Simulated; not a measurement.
# SiFe2Ni, PBE: a self-consistent calculation at fixed positions

Program: an electronic-structure code (development build), plane waves with its own PAW datasets. The cell is a known structure type with other elements put in, at an estimated volume. It was generated, and needn't be a real material.

## Input

Lengths are in Å, energies in eV and positions fractional. Keys for the starting density, mixing and convergence are left out.

```yaml
crystal:
  lattice:
    - [0.0, 2.736893, 2.736893]
    - [2.736893, 0.0, 2.736893]
    - [2.736893, 2.736893, 0.0]
  atoms:
    - { symbol: Si, position: [0.5, 0.5, 0.5] }
    - { symbol: Fe, position: [0.25, 0.25, 0.25], spin: 3.07, spin_axis: [-0.5384, -0.46183, 0.70487] }
    - { symbol: Fe, position: [0.75, 0.75, 0.75], spin: 3.07, spin_axis: [-0.51846, 0.52205, -0.67725] }
    - { symbol: Ni, position: [0.0, 0.0, 0.0], spin: 1.54, spin_axis: [0.19256, 0.8943, 0.40391] }
kpoints:
  mp_grid: { grid: [6, 6, 6], shift: [0.0, 0.0, 0.0] }
magnetization:
  noncollinear: true
  spin_orbit: false
scf:
  occupations: { method: fermi_dirac }
hamiltonian:
  pseudopotentials: { kind: paw }
  xc: pbe
basis:
  ecutwfc: 420
```

## Result

The moments were held by a constraint that the input above leaves out: spin_locking {"lock_directions": true}.

- Free energy: -15437.2316 eV per cell, -3859.3079 eV per atom (its zero depends on the PAW datasets)
- Energy extrapolated to zero smearing: -15437.1327 eV per cell
- Valence electrons: 54
- k-points at the start of the run: 22
- Spin: spinor wavefunctions
- Total spin moment of the cell: about (-0.1, 0.0, 0.0) μB

Electrons near each atom are the smooth valence density's integral over a sphere (radii in Å: Si 1.40, Fe 1.40, Ni 1.38). The spheres may overlap, only waves up to 11 Å⁻¹ are summed, and the values aren't ionic charges. The spin moments are the program's own, under a smooth weight round each atom that overlaps its neighbours', so an atom can show some of a neighbour's spin and they needn't add up to the total.

| Atom | Electrons | Spin moment (x, y, z), μB |
|---|---|---|
| Si 1 | 4.13 | 0.00, 0.00, 0.00 |
| Fe 2 | 16.44 | -0.04, -0.04, 0.05 |
| Fe 3 | 16.44 | -0.04, 0.04, -0.05 |
| Ni 4 | 18.37 | 0.00, 0.00, 0.00 |

Long-wave Fourier components of the smooth valence density, as the integral over the cell of the density times exp(-iG·r), in electrons:

| h k l | d, Å | Re | Im |
|---|---|---|---|
| 0 1 0 | 3.160 | 12.7 | 0.00 |
| 1 0 0 | 3.160 | 12.7 | 0.00 |
| 1 1 1 | 3.160 | 12.7 | 0.00 |
| 0 0 1 | 3.160 | 12.7 | 0.00 |
| 0 1 1 | 2.737 | -7.90 | 0.00 |
| 1 0 1 | 2.737 | -7.90 | 0.00 |
| 1 1 0 | 2.737 | -7.90 | 0.00 |
| 1 1 2 | 1.935 | 26.3 | 0.00 |
| 1 2 1 | 1.935 | 26.3 | 0.00 |
| 1 -1 0 | 1.935 | 26.3 | 0.00 |
| 2 1 1 | 1.935 | 26.3 | 0.00 |
| 0 1 -1 | 1.935 | 26.3 | 0.00 |
| 1 0 -1 | 1.935 | 26.3 | 0.00 |
| 0 2 1 | 1.650 | 8.90 | 0.00 |
